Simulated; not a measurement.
# F6ScNa2, a composed functional: a self-consistent calculation at fixed positions

Program: an electronic-structure code (development build), plane waves with its own PAW datasets. The cell is a known structure type with other elements put in, then strained and with its atoms displaced. It was generated, and needn't be a real material.

## Input

Lengths are in Å, energies in eV and positions fractional. Keys for the starting density, mixing and convergence are left out.

```yaml
crystal:
  lattice:
    - [2.870215, 4.908558, -0.098923]
    - [-2.59757, 4.751147, 0.0292]
    - [-0.100489, -0.031572, 4.209571]
  atoms:
    - { symbol: F, position: [0.163501, 0.675656, 0.768351] }
    - { symbol: F, position: [0.176717, 0.153206, 0.762105] }
    - { symbol: F, position: [0.666009, 0.174952, 0.791262] }
    - { symbol: F, position: [0.82964, 0.346492, 0.219786] }
    - { symbol: F, position: [0.310178, 0.83693, 0.220992] }
    - { symbol: F, position: [0.841681, 0.836545, 0.238086] }
    - { symbol: Sc, position: [0.994416, 0.00073, 0.971862] }
    - { symbol: Na, position: [0.325376, 0.326887, 0.300065] }
    - { symbol: Na, position: [0.687174, 0.664607, 0.717943] }
kpoints:
  mp_grid: { grid: [4, 4, 4], shift: [0.5, 0.0, 0.5] }
magnetization:
  spin_polarized: false
scf:
  occupations: { method: gaussian, width: 0.0154 }
  lower_state_search: "off"
hamiltonian:
  pseudopotentials: { kind: paw }
  xc: { exchange: rpbe, correlation: pbe }
basis:
  ecutwfc: 420
```

## Result

- Free energy: -9987.1578 eV per cell, -1109.6842 eV per atom (its zero depends on the PAW datasets)
- Energy extrapolated to zero smearing: -9987.1569 eV per cell
- Valence electrons: 71
- k-points at the start of the run: 32
- Spin: not polarised

Electrons near each atom are the smooth valence density's integral over a sphere (radii in Å: F 0.96, Sc 1.40, Na 1.40). The spheres may overlap, only waves up to 11 Å⁻¹ are summed, and the values aren't ionic charges.

| Atom | Electrons |
|---|---|
| F 1 | 6.78 |
| F 2 | 6.73 |
| F 3 | 6.80 |
| F 4 | 6.68 |
| F 5 | 6.73 |
| F 6 | 6.71 |
| Sc 7 | 12.24 |
| Na 8 | 8.14 |
| Na 9 | 8.15 |

Long-wave Fourier components of the smooth valence density, as its integral over the cell times exp(-iG·r), in electrons:

| h k l | d, Å | Re | Im |
|---|---|---|---|
| 1 0 0 | 4.869 | 9.19 | -0.11 |
| 1 1 0 | 4.824 | 7.19 | 0.50 |
| 0 1 0 | 4.639 | 7.53 | 0.20 |
| 0 0 1 | 4.206 | 9.58 | 1.58 |
| 1 0 -1 | 3.261 | 10.6 | 0.97 |
| 1 1 -1 | 3.190 | 8.65 | -1.20 |
| 0 1 1 | 3.169 | 7.09 | 1.26 |
| 1 1 1 | 3.150 | 12.2 | 0.36 |
| 1 0 1 | 3.110 | 5.78 | 2.01 |
| 0 1 -1 | 3.065 | 10.7 | -1.31 |
| 2 1 0 | 2.841 | 8.37 | -0.84 |
| 1 -1 0 | 2.728 | 8.24 | -3.67 |
| 1 2 0 | 2.704 | 8.21 | 1.48 |
| 2 0 0 | 2.434 | -18.1 | 0.42 |

This state isn't known to be the ground state.
